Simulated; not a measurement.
# KSmS2, a composed functional: a self-consistent calculation at fixed positions

Program: an electronic-structure code (development build), plane waves with its own PAW datasets. The cell is a slab in vacuum. It was generated, and needn't be a real material.

## Input

Lengths are in Å, energies in eV and positions fractional. Keys for the starting density, mixing and convergence are left out.

```yaml
crystal:
  lattice:
    - [4.158135, 0.0, 0.0]
    - [2.067012, 7.64786, 0.0]
    - [0.0, 0.0, 19.58961984]
  atoms:
    - { symbol: K, position: [0.713816, 0.951036, 0.52341948] }
    - { symbol: Sm, position: [0.441583, 0.492428, 0.43390327] }
    - { symbol: S, position: [0.3644, 0.635218, 0.56609674] }
    - { symbol: S, position: [0.046265, 0.269358, 0.48392613] }
kpoints:
  mp_grid: { grid: [5, 3, 1], shift: [0.0, 0.5, 0.0] }
magnetization:
  spin_polarized: false
scf:
  occupations: { method: fermi_dirac, width: 0.0322 }
  lower_state_search: "off"
hamiltonian:
  pseudopotentials: { kind: paw }
  xc:
    exchange: { pbe: { weight: 1.0, kappa: 0.882, mu: 0.1759 } }
    correlation: pbesol
efield:
  axis: 3
  dipole_correction: true
basis:
  ecutwfc: 420
```

## Result

- Free energy: -11528.9390 eV per cell, -2882.2347 eV per atom (its zero depends on the PAW datasets)
- Energy extrapolated to zero smearing: -11528.8752 eV per cell
- Valence electrons: 37
- k-points at the start of the run: 8
- Spin: not polarised

Electrons near each atom are the smooth valence density's integral over a sphere (radii in Å: K 1.40, Sm 1.40, S 1.32). The spheres may overlap, only waves up to 11 Å⁻¹ are summed, and the values aren't ionic charges.

| Atom | Electrons |
|---|---|
| K 1 | 7.81 |
| Sm 2 | 13.64 |
| S 3 | 5.03 |
| S 4 | 5.17 |

Long-wave Fourier components of the smooth valence density, as its integral over the cell times exp(-iG·r), in electrons:

| h k l | d, Å | Re | Im |
|---|---|---|---|
| 0 0 1 | 19.590 | -34.4 | -3.09 |
| 0 0 2 | 9.795 | 27.4 | 5.34 |
| 0 1 0 | 7.648 | -10.8 | 0.28 |
| 0 1 1 | 7.124 | 6.36 | 5.11 |
| 0 1 -1 | 7.124 | 12.2 | -5.16 |
| 0 0 3 | 6.530 | -18.1 | -6.24 |
| 0 1 2 | 6.028 | 0.07 | -9.86 |
| 0 1 -2 | 6.028 | -10.2 | 8.61 |
| 0 1 3 | 4.966 | -6.71 | 13.0 |
| 0 1 -3 | 4.966 | 5.78 | -10.2 |
| 0 0 4 | 4.897 | 8.66 | 5.69 |
| 0 1 4 | 4.124 | 12.0 | -14.0 |
| 0 1 -4 | 4.124 | -0.51 | 9.97 |
| 1 0 0 | 4.014 | -10.2 | -1.93 |

This state isn't known to be the ground state.
